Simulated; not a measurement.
# K4Ag2S8Nb2, r2SCAN: a self-consistent calculation at fixed positions

Program: an electronic-structure code (development build), plane waves with its own PAW datasets. The cell is a slab in vacuum. It was generated, and needn't be a real material.

## Input

Lengths are in Å, energies in eV and positions fractional. Keys for the starting density, mixing and convergence are left out.

```yaml
crystal:
  lattice:
    - [6.156728, 0.0, 0.0]
    - [-3.253164, 11.405885, 0.0]
    - [0.0, 0.0, 16.850158]
  atoms:
    - { symbol: K, position: [0.509001, 0.154752, 0.021553] }
    - { symbol: K, position: [0.125315, 0.367994, 0.03034] }
    - { symbol: K, position: [0.159815, 0.900417, 0.230592] }
    - { symbol: K, position: [0.498307, 0.618165, 0.239409] }
    - { symbol: Ag, position: [0.783604, 0.780782, 0.045051] }
    - { symbol: Ag, position: [0.81869, 0.276128, 0.245999] }
    - { symbol: S, position: [0.065678, 0.151004, 0.149438] }
    - { symbol: S, position: [0.459692, 0.133064, 0.324139] }
    - { symbol: S, position: [0.207407, 0.400713, 0.32325] }
    - { symbol: S, position: [0.630224, 0.379356, 0.151049] }
    - { symbol: S, position: [0.583866, 0.857271, 0.12097] }
    - { symbol: S, position: [0.660781, 0.860016, 0.341248] }
    - { symbol: S, position: [0.988195, 0.642141, 0.354263] }
    - { symbol: S, position: [0.059185, 0.631166, 0.113106] }
    - { symbol: Nb, position: [0.315013, 0.744527, 0.046759] }
    - { symbol: Nb, position: [0.354956, 0.248119, 0.22055] }
kpoints:
  mp_grid: { grid: [3, 2, 1], shift: [0.5, 0.0, 0.0] }
magnetization:
  spin_polarized: false
scf:
  occupations: { method: fermi_dirac, width: 0.0307 }
  lower_state_search: "off"
hamiltonian:
  pseudopotentials: { kind: paw }
  xc: r2scan
basis:
  ecutwfc: 500
```

## Result

- Free energy: -37752.9526 eV per cell, -2359.5595 eV per atom (its zero depends on the PAW datasets)
- Energy extrapolated to zero smearing: -37752.9234 eV per cell
- Valence electrons: 148
- k-points at the start of the run: 4
- Spin: not polarised

Electrons near each atom are the smooth valence density's integral over a sphere (radii in Å: K 1.40, Ag 1.40, S 1.32, Nb 1.40). The spheres may overlap, only waves up to 11 Å⁻¹ are summed, and the values aren't ionic charges.

| Atom | Electrons |
|---|---|
| K 1 | 7.78 |
| K 2 | 7.79 |
| K 3 | 7.80 |
| K 4 | 7.82 |
| Ag 5 | 18.20 |
| Ag 6 | 17.96 |
| S 7 | 5.45 |
| S 8 | 5.17 |
| S 9 | 5.03 |
| S 10 | 5.41 |
| S 11 | 5.64 |
| S 12 | 4.87 |
| S 13 | 4.82 |
| S 14 | 5.50 |
| Nb 15 | 11.61 |
| Nb 16 | 11.42 |

Long-wave Fourier components of the smooth valence density, as its integral over the cell times exp(-iG·r), in electrons:

| h k l | d, Å | Re | Im |
|---|---|---|---|
| 0 0 1 | 16.850 | 54.6 | -98.1 |
| 0 1 0 | 11.406 | -2.00 | -0.78 |
| 0 1 1 | 9.445 | -11.5 | 17.2 |
| 0 1 -1 | 9.445 | 15.9 | 11.0 |
| 0 0 2 | 8.425 | -17.1 | -31.9 |
| 0 1 2 | 6.777 | 10.5 | 33.9 |
| 0 1 -2 | 6.777 | -2.42 | 36.3 |
| 1 -1 0 | 5.966 | -2.38 | 2.53 |
| 1 0 0 | 5.921 | -5.34 | 3.56 |
| 0 2 0 | 5.703 | -56.2 | 10.9 |
| 1 -1 1 | 5.624 | 2.92 | 7.26 |
| 1 -1 -1 | 5.624 | 5.65 | 0.78 |
| 0 0 3 | 5.617 | 23.2 | -0.08 |
| 1 0 1 | 5.586 | -0.63 | 4.86 |

This state isn't known to be the ground state.
